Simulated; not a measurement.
# Ba2Zn2F8, LDA: a self-consistent calculation at fixed positions

Program: an electronic-structure code (development build), plane waves with its own PAW datasets. The cell is a known structure type with other elements put in, at an estimated volume. It was generated, and needn't be a real material.

## Input

Lengths are in Å, energies in eV and positions fractional. Keys for the starting density, mixing and convergence are left out.

```yaml
crystal:
  lattice:
    - [4.14007, 0.0, 0.0]
    - [2.070035, -7.279487, 0.0]
    - [0.0, 0.0, -5.83809]
  atoms:
    - { symbol: Ba, position: [0.85166, 0.29668, 0.4658] }
    - { symbol: Ba, position: [0.14834, 0.70332, 0.9658] }
    - { symbol: Zn, position: [0.41447, 0.17106, 0.0] }
    - { symbol: Zn, position: [0.58553, 0.82894, 0.5] }
    - { symbol: F, position: [0.3045, 0.391, 0.1955] }
    - { symbol: F, position: [0.6955, 0.609, 0.6955] }
    - { symbol: F, position: [0.3347, 0.3306, 0.735] }
    - { symbol: F, position: [0.6653, 0.6694, 0.235] }
    - { symbol: F, position: [0.4755, 0.049, 0.3108] }
    - { symbol: F, position: [0.5245, 0.951, 0.8108] }
    - { symbol: F, position: [0.9211, 0.1578, 0.0092] }
    - { symbol: F, position: [0.0789, 0.8422, 0.5092] }
kpoints:
  mp_grid: { grid: [5, 3, 3], shift: [0.5, 0.5, 0.0] }
magnetization:
  spin_polarized: false
scf:
  occupations: { method: fermi_dirac }
  lower_state_search: "off"
hamiltonian:
  pseudopotentials: { kind: paw }
  xc: lda
basis:
  ecutwfc: 420
```

## Result

- Free energy: -24417.0129 eV per cell, -2034.7511 eV per atom (its zero depends on the PAW datasets)
- Energy extrapolated to zero smearing: -24417.0129 eV per cell
- Valence electrons: 100
- k-points at the start of the run: 16
- Spin: not polarised

Electrons near each atom are the smooth valence density's integral over a sphere (radii in Å: Ba 1.40, Zn 1.40, F 0.96). The spheres may overlap, only waves up to 11 Å⁻¹ are summed, and the values aren't ionic charges.

| Atom | Electrons |
|---|---|
| Ba 1 | 7.32 |
| Ba 2 | 7.32 |
| Zn 3 | 11.90 |
| Zn 4 | 11.90 |
| F 5 | 6.71 |
| F 6 | 6.71 |
| F 7 | 6.71 |
| F 8 | 6.71 |
| F 9 | 6.71 |
| F 10 | 6.71 |
| F 11 | 6.68 |
| F 12 | 6.68 |

Long-wave Fourier components of the smooth valence density, as its integral over the cell times exp(-iG·r), in electrons:

| h k l | d, Å | Re | Im |
|---|---|---|---|
| 0 1 0 | 7.279 | 9.10 | 0.00 |
| 0 1 1 | 4.554 | -3.13 | -17.2 |
| 0 1 -1 | 4.554 | 3.13 | -17.2 |
| 1 0 0 | 3.982 | -21.8 | 0.00 |
| 1 1 0 | 3.982 | -21.8 | 0.00 |
| 0 2 0 | 3.640 | -16.8 | 0.00 |
| 1 0 1 | 3.290 | -0.28 | -11.9 |
| 1 0 -1 | 3.290 | 0.28 | -11.9 |
| 1 1 1 | 3.290 | 0.28 | 11.9 |
| 1 1 -1 | 3.290 | -0.28 | 11.9 |
| 1 2 0 | 3.150 | 5.47 | 0.00 |
| 1 -1 0 | 3.150 | 5.47 | 0.00 |
| 0 2 1 | 3.089 | -4.88 | -23.2 |
| 0 2 -1 | 3.089 | 4.88 | -23.2 |

This state isn't known to be the ground state.
